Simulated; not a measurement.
# Au2Sr2Sb2, HSE06: a self-consistent calculation at fixed positions

Program: an electronic-structure code (development build), plane waves with its own PAW datasets. The cell matches entry 1510286 of the Crystallography Open Database, at 1.040 times its volume per atom.

## Input

Lengths are in Å, energies in eV and positions fractional. Keys for the starting density, mixing and convergence are left out.

```yaml
crystal:
  lattice:
    - [2.366973, 4.099717, 0.0]
    - [-2.366973, 4.099717, 0.0]
    - [0.0, 0.0, 8.8113]
  atoms:
    - { symbol: Au, position: [0.0, 0.0, 0.0] }
    - { symbol: Au, position: [0.0, 0.0, 0.5] }
    - { symbol: Sr, position: [0.3333, 0.3334, 0.25] }
    - { symbol: Sr, position: [0.6666, 0.6667, 0.75] }
    - { symbol: Sb, position: [0.3333, 0.3334, 0.75] }
    - { symbol: Sb, position: [0.6666, 0.6667, 0.25] }
kpoints:
  mp_grid: { grid: [3, 3, 1], shift: [0, 0, 0] }
magnetization:
  spin_polarized: false
scf:
  occupations: { method: fermi_dirac, width: 0.0367 }
hamiltonian:
  pseudopotentials: { kind: paw }
  xc: hse06
basis:
  ecutwfc: 420
```

## Result

The hybrid ran on the mesh above. Its free energy and density were then corrected to a 5×5×2 mesh, by adding the change that a PBE run showed between the two meshes.

- Free energy: -46373.5392 eV per cell, -7728.9232 eV per atom (its zero depends on the PAW datasets)
- Valence electrons: 88
- k-points at the start of the run: 4
- Spin: not polarised

Electrons near each atom are the smooth valence density's integral over a sphere (radii in Å: Au 1.40, Sr 1.40, Sb 1.40). The spheres may overlap, only waves up to 11 Å⁻¹ are summed, and the values aren't ionic charges.

| Atom | Electrons |
|---|---|
| Au 1 | 17.67 |
| Au 2 | 17.67 |
| Sr 3 | 8.29 |
| Sr 4 | 8.29 |
| Sb 5 | 13.26 |
| Sb 6 | 13.26 |

Long-wave Fourier components of the smooth valence density, as its integral over the cell times exp(-iG·r), in electrons:

| h k l | d, Å | Re | Im |
|---|---|---|---|
| 0 0 2 | 4.406 | -6.19 | 0.00 |
| 0 1 0 | 4.100 | 11.9 | 0.01 |
| 1 0 0 | 4.100 | 11.9 | -0.01 |
| 1 1 0 | 4.100 | 11.9 | 0.00 |
| 0 1 1 | 3.717 | 8.12 | 0.00 |
| 0 1 -1 | 3.717 | -8.12 | 0.00 |
| 1 0 1 | 3.717 | 8.12 | 0.00 |
| 1 0 -1 | 3.717 | -8.12 | 0.00 |
| 1 1 1 | 3.717 | -8.12 | 0.00 |
| 1 1 -1 | 3.717 | 8.12 | 0.00 |
| 0 1 2 | 3.001 | 37.0 | 0.00 |
| 0 1 -2 | 3.001 | 37.0 | 0.00 |
| 1 0 2 | 3.001 | 37.0 | 0.00 |
| 1 0 -2 | 3.001 | 37.0 | 0.00 |

This state isn't known to be the ground state.
